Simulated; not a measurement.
# F8Li2Fe2P2, PBE: a self-consistent calculation at fixed positions

Program: an electronic-structure code (development build), plane waves with its own PAW datasets. The cell is a known structure type with other elements put in, then strained and with its atoms displaced. It was generated, and needn't be a real material.

## Input

Lengths are in Å, energies in eV and positions fractional. Keys for the starting density, mixing and convergence are left out.

```yaml
crystal:
  lattice:
    - [2.898304, 4.384624, -0.040167]
    - [2.946412, -4.416805, 0.004812]
    - [0.039422, 0.033548, -6.531387]
  atoms:
    - { symbol: F, position: [0.658566, 0.748851, 0.736295] }
    - { symbol: F, position: [0.296658, 0.237189, 0.248266] }
    - { symbol: F, position: [0.752058, 0.664186, 0.226953] }
    - { symbol: F, position: [0.231323, 0.263218, 0.748599] }
    - { symbol: Li, position: [0.655167, 0.317244, 0.757667] }
    - { symbol: Li, position: [0.3899, 0.731174, 0.275487] }
    - { symbol: Fe, position: [0.010711, 0.981711, 0.984941] }
    - { symbol: Fe, position: [0.996874, 0.981616, 0.492411] }
    - { symbol: P, position: [0.340408, 0.645334, 0.755984] }
    - { symbol: P, position: [0.658149, 0.337561, 0.26376] }
    - { symbol: F, position: [0.225669, 0.709911, 0.967649] }
    - { symbol: F, position: [0.749199, 0.233033, 0.483373] }
    - { symbol: F, position: [0.75129, 0.243535, 0.024922] }
    - { symbol: F, position: [0.218844, 0.741217, 0.548098] }
kpoints:
  mp_grid: { grid: [4, 4, 3], shift: [0.5, 0.5, 0.0] }
magnetization:
  spin_polarized: false
scf:
  occupations: { method: fermi_dirac }
  lower_state_search: "off"
hamiltonian:
  pseudopotentials: { kind: paw }
  xc: pbe
basis:
  ecutwfc: 420
```

## Result

- Free energy: -17333.9049 eV per cell, -1238.1361 eV per atom (its zero depends on the PAW datasets)
- Energy extrapolated to zero smearing: -17333.6317 eV per cell
- Valence electrons: 104
- k-points at the start of the run: 24
- Spin: not polarised

Electrons near each atom are the smooth valence density's integral over a sphere (radii in Å: F 0.96, Li 1.40, Fe 1.40, P 1.39). The spheres may overlap, only waves up to 11 Å⁻¹ are summed, and the values aren't ionic charges.

| Atom | Electrons |
|---|---|
| F 1 | 6.86 |
| F 2 | 6.73 |
| F 3 | 6.81 |
| F 4 | 6.72 |
| Li 5 | 3.11 |
| Li 6 | 2.79 |
| Fe 7 | 15.29 |
| Fe 8 | 15.33 |
| P 9 | 8.04 |
| P 10 | 7.08 |
| F 11 | 6.84 |
| F 12 | 6.81 |
| F 13 | 6.77 |
| F 14 | 6.81 |

Long-wave Fourier components of the smooth valence density, as its integral over the cell times exp(-iG·r), in electrons:

| h k l | d, Å | Re | Im |
|---|---|---|---|
| 0 0 1 | 6.531 | -0.03 | 2.33 |
| 0 1 0 | 4.894 | 18.7 | 1.94 |
| 1 0 0 | 4.844 | 19.2 | -0.78 |
| 1 -1 0 | 4.400 | 19.8 | -3.95 |
| 0 1 1 | 3.925 | -7.55 | 1.17 |
| 1 0 1 | 3.920 | 7.36 | -0.18 |
| 0 1 -1 | 3.908 | 3.73 | -1.22 |
| 1 0 -1 | 3.861 | -6.60 | -1.57 |
| 1 -1 1 | 3.667 | -9.76 | -1.09 |
| 1 -1 -1 | 3.632 | 9.89 | -0.60 |
| 0 0 2 | 3.265 | 14.8 | 0.40 |
| 1 1 0 | 2.922 | 29.6 | 1.01 |
| 1 0 2 | 2.728 | 32.0 | 3.78 |
| 0 1 2 | 2.722 | 27.2 | 5.62 |

This state isn't known to be the ground state.
